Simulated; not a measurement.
# Ir2B2Ba, r2SCAN with spin-orbit coupling: a self-consistent calculation at fixed positions

Program: an electronic-structure code (development build), plane waves with its own PAW datasets. The cell is strained, with displaced atoms. It was generated, and needn't be a real material.

## Input

Lengths are in Å, energies in eV and positions fractional. Keys for the starting density, mixing and convergence are left out.

```yaml
crystal:
  lattice:
    - [-0.000197, 3.960629, 0.002424]
    - [3.962554, -0.000197, -0.001114]
    - [1.982794, 1.976703, -5.735154]
  atoms:
    - { symbol: Ir, position: [0.794215, 0.21001, 0.524738] }
    - { symbol: Ir, position: [0.311824, 0.719965, 0.452604] }
    - { symbol: B, position: [0.39339, 0.386915, 0.272132] }
    - { symbol: B, position: [0.662379, 0.572813, 0.779922] }
    - { symbol: Ba, position: [0.955494, 0.960711, 0.033715] }
kpoints:
  mp_grid: { grid: [5, 5, 3], shift: [0.0, 0.0, 0.0] }
magnetization:
  noncollinear: true
  spin_orbit: true
scf:
  occupations: { method: fermi_dirac }
hamiltonian:
  pseudopotentials: { kind: paw_fr }
  xc: r2scan
basis:
  ecutwfc: 500
```

## Result

- Free energy: -30110.3427 eV per cell, -6022.0685 eV per atom (its zero depends on the PAW datasets)
- Energy extrapolated to zero smearing: -30110.2971 eV per cell
- Valence electrons: 50
- k-points at the start of the run: 38
- Spin: spinor wavefunctions, with every site's spin moment under 0.01 μB

Electrons near each atom are the smooth valence density's integral over a sphere (radii in Å: Ir 1.40, B 1.15, Ba 1.40). The spheres may overlap, only waves up to 11 Å⁻¹ are summed, and the values aren't ionic charges.

| Atom | Electrons |
|---|---|
| Ir 1 | 15.84 |
| Ir 2 | 16.05 |
| B 3 | 2.78 |
| B 4 | 2.30 |
| Ba 5 | 7.48 |

Long-wave Fourier components of the smooth valence density, as its integral over the cell times exp(-iG·r), in electrons:

| h k l | d, Å | Re | Im |
|---|---|---|---|
| 0 0 1 | 5.736 | -21.2 | -3.57 |
| 0 1 1 | 3.746 | 7.35 | 1.61 |
| 1 0 0 | 3.745 | 1.02 | 2.21 |
| 0 1 0 | 3.745 | 2.51 | 0.97 |
| 1 0 1 | 3.742 | -1.73 | 2.32 |
| 0 0 2 | 2.868 | 17.3 | 2.01 |
| 1 -1 0 | 2.801 | -10.5 | 9.19 |
| 1 1 1 | 2.801 | -13.2 | 1.14 |
| 1 0 -1 | 2.753 | 8.77 | -0.71 |
| 0 1 2 | 2.752 | -2.51 | -3.52 |
| 0 1 -1 | 2.751 | -0.92 | 0.83 |
| 1 0 2 | 2.749 | 10.9 | -2.36 |
| 1 -1 -1 | 2.518 | 14.6 | -8.65 |
| 1 1 0 | 2.518 | 18.4 | -0.66 |

This state isn't known to be the ground state.
